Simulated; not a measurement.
# Fe8Ta2Lu2, a composed functional: a self-consistent calculation at fixed positions

Program: an electronic-structure code (development build), plane waves with its own PAW datasets. The cell is disordered. It was generated, and needn't be a real material.

## Input

Lengths are in Å, energies in eV and positions fractional. Keys for the starting density, mixing and convergence are left out.

```yaml
crystal:
  lattice:
    - [6.781591, -0.904886, -0.394149]
    - [-0.989478, 5.660384, -0.649808]
    - [0.493237, 0.504121, 5.036403]
  atoms:
    - { symbol: Fe, position: [0.404999, 0.50253, 0.111634] }
    - { symbol: Fe, position: [0.097359, 0.602177, 0.097691] }
    - { symbol: Fe, position: [0.160434, 0.678566, 0.645192] }
    - { symbol: Fe, position: [0.906156, 0.766159, 0.401142] }
    - { symbol: Fe, position: [0.638101, 0.406926, 0.385275] }
    - { symbol: Fe, position: [0.532058, 0.271351, 0.806864] }
    - { symbol: Fe, position: [0.420888, 0.872259, 0.93706] }
    - { symbol: Fe, position: [0.887158, 0.343072, 0.766006] }
    - { symbol: Ta, position: [0.554052, 0.826202, 0.466715] }
    - { symbol: Ta, position: [0.887057, 0.173034, 0.2284] }
    - { symbol: Lu, position: [0.772554, 0.73361, 0.90907] }
    - { symbol: Lu, position: [0.269728, 0.080463, 0.338001] }
kpoints:
  mp_grid: { grid: [3, 3, 4], shift: [0.0, 0.0, 0.0] }
magnetization:
  spin_polarized: false
scf:
  occupations: { method: fermi_dirac }
  lower_state_search: "off"
hamiltonian:
  pseudopotentials: { kind: paw }
  xc: { exchange: r2scan, correlation: pbe }
basis:
  ecutwfc: 500
```

## Result

- Free energy: -85236.3616 eV per cell, -7103.0301 eV per atom (its zero depends on the PAW datasets)
- Energy extrapolated to zero smearing: -85236.0655 eV per cell
- Valence electrons: 204
- k-points at the start of the run: 19
- Spin: not polarised

Electrons near each atom are the smooth valence density's integral over a sphere (radii in Å: Fe 1.40, Ta 1.40, Lu 1.40). The spheres may overlap, only waves up to 11 Å⁻¹ are summed, and the values aren't ionic charges.

| Atom | Electrons |
|---|---|
| Fe 1 | 16.09 |
| Fe 2 | 16.04 |
| Fe 3 | 15.86 |
| Fe 4 | 16.24 |
| Fe 5 | 16.03 |
| Fe 6 | 15.84 |
| Fe 7 | 16.08 |
| Fe 8 | 15.81 |
| Ta 9 | 11.27 |
| Ta 10 | 11.22 |
| Lu 11 | 23.24 |
| Lu 12 | 23.15 |

Long-wave Fourier components of the smooth valence density, as its integral over the cell times exp(-iG·r), in electrons:

| h k l | d, Å | Re | Im |
|---|---|---|---|
| 1 0 0 | 6.553 | -7.42 | 6.62 |
| 0 1 0 | 5.529 | -15.9 | 23.6 |
| 0 0 1 | 5.082 | 9.35 | -9.56 |
| 1 -1 0 | 5.006 | -8.61 | -30.2 |
| 1 0 1 | 4.051 | -27.1 | 0.20 |
| 1 0 -1 | 3.982 | 11.1 | 4.41 |
| 0 1 -1 | 3.788 | -7.86 | 19.5 |
| 1 1 0 | 3.724 | -6.78 | 1.37 |
| 0 1 1 | 3.697 | -21.3 | 1.16 |
| 1 -1 1 | 3.632 | -7.06 | -4.97 |
| 1 -1 -1 | 3.505 | 2.23 | 47.6 |
| 2 0 0 | 3.277 | -2.73 | 17.6 |
| 2 -1 0 | 3.267 | -15.9 | 28.2 |
| 1 1 -1 | 3.013 | -4.86 | 11.6 |

This state isn't known to be the ground state.
